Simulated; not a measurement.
# Sn2Ir2, PBE with spin-orbit coupling: a self-consistent calculation at fixed positions

Program: an electronic-structure code (development build), plane waves with its own PAW datasets. The cell matches entry 1522618 of the Crystallography Open Database, at 0.983 times its volume per atom.

## Input

Lengths are in Å, energies in eV and positions fractional. Keys for the starting density, mixing and convergence are left out.

```yaml
crystal:
  lattice:
    - [1.978405, 3.426697, 0.0]
    - [-1.978405, 3.426697, 0.0]
    - [0.0, 0.0, 5.523628]
  atoms:
    - { symbol: Sn, position: [0.3333, 0.3334, 0.25] }
    - { symbol: Sn, position: [0.6666, 0.6667, 0.75] }
    - { symbol: Ir, position: [0.0, 0.0, 0.0] }
    - { symbol: Ir, position: [0.0, 0.0, 0.5] }
kpoints:
  mp_grid: { grid: [5, 5, 3], shift: [0.0, 0.0, 0.0] }
magnetization:
  noncollinear: true
  spin_orbit: true
scf:
  occupations: { method: fermi_dirac }
hamiltonian:
  pseudopotentials: { kind: paw_fr }
  xc: pbe
basis:
  ecutwfc: 420
```

## Result

- Free energy: -35987.5806 eV per cell, -8996.8952 eV per atom (its zero depends on the PAW datasets)
- Energy extrapolated to zero smearing: -35987.5344 eV per cell
- Valence electrons: 62
- k-points at the start of the run: 18
- Spin: spinor wavefunctions, with every site's spin moment under 0.01 μB

Electrons near each atom are the smooth valence density's integral over a sphere (radii in Å: Sn 1.40, Ir 1.40). The spheres may overlap, only waves up to 11 Å⁻¹ are summed, and the values aren't ionic charges.

| Atom | Electrons |
|---|---|
| Sn 1 | 12.53 |
| Sn 2 | 12.53 |
| Ir 3 | 16.20 |
| Ir 4 | 16.20 |

Long-wave Fourier components of the smooth valence density, as its integral over the cell times exp(-iG·r), in electrons:

| h k l | d, Å | Re | Im |
|---|---|---|---|
| 1 0 0 | 3.427 | 13.4 | 0.00 |
| 0 1 0 | 3.427 | 13.4 | 0.00 |
| 1 1 0 | 3.427 | 13.4 | 0.00 |
| 1 0 1 | 2.912 | -13.7 | 0.00 |
| 1 0 -1 | 2.912 | 13.7 | 0.00 |
| 0 1 1 | 2.912 | -13.7 | 0.00 |
| 0 1 -1 | 2.912 | 13.7 | 0.00 |
| 1 1 1 | 2.912 | 13.7 | 0.00 |
| 1 1 -1 | 2.912 | -13.7 | 0.00 |
| 0 0 2 | 2.762 | 3.17 | 0.00 |
| 1 0 2 | 2.150 | 18.6 | 0.00 |
| 1 0 -2 | 2.150 | 18.6 | 0.00 |
| 0 1 2 | 2.150 | 18.6 | 0.00 |
| 0 1 -2 | 2.150 | 18.6 | 0.00 |

This state isn't known to be the ground state.
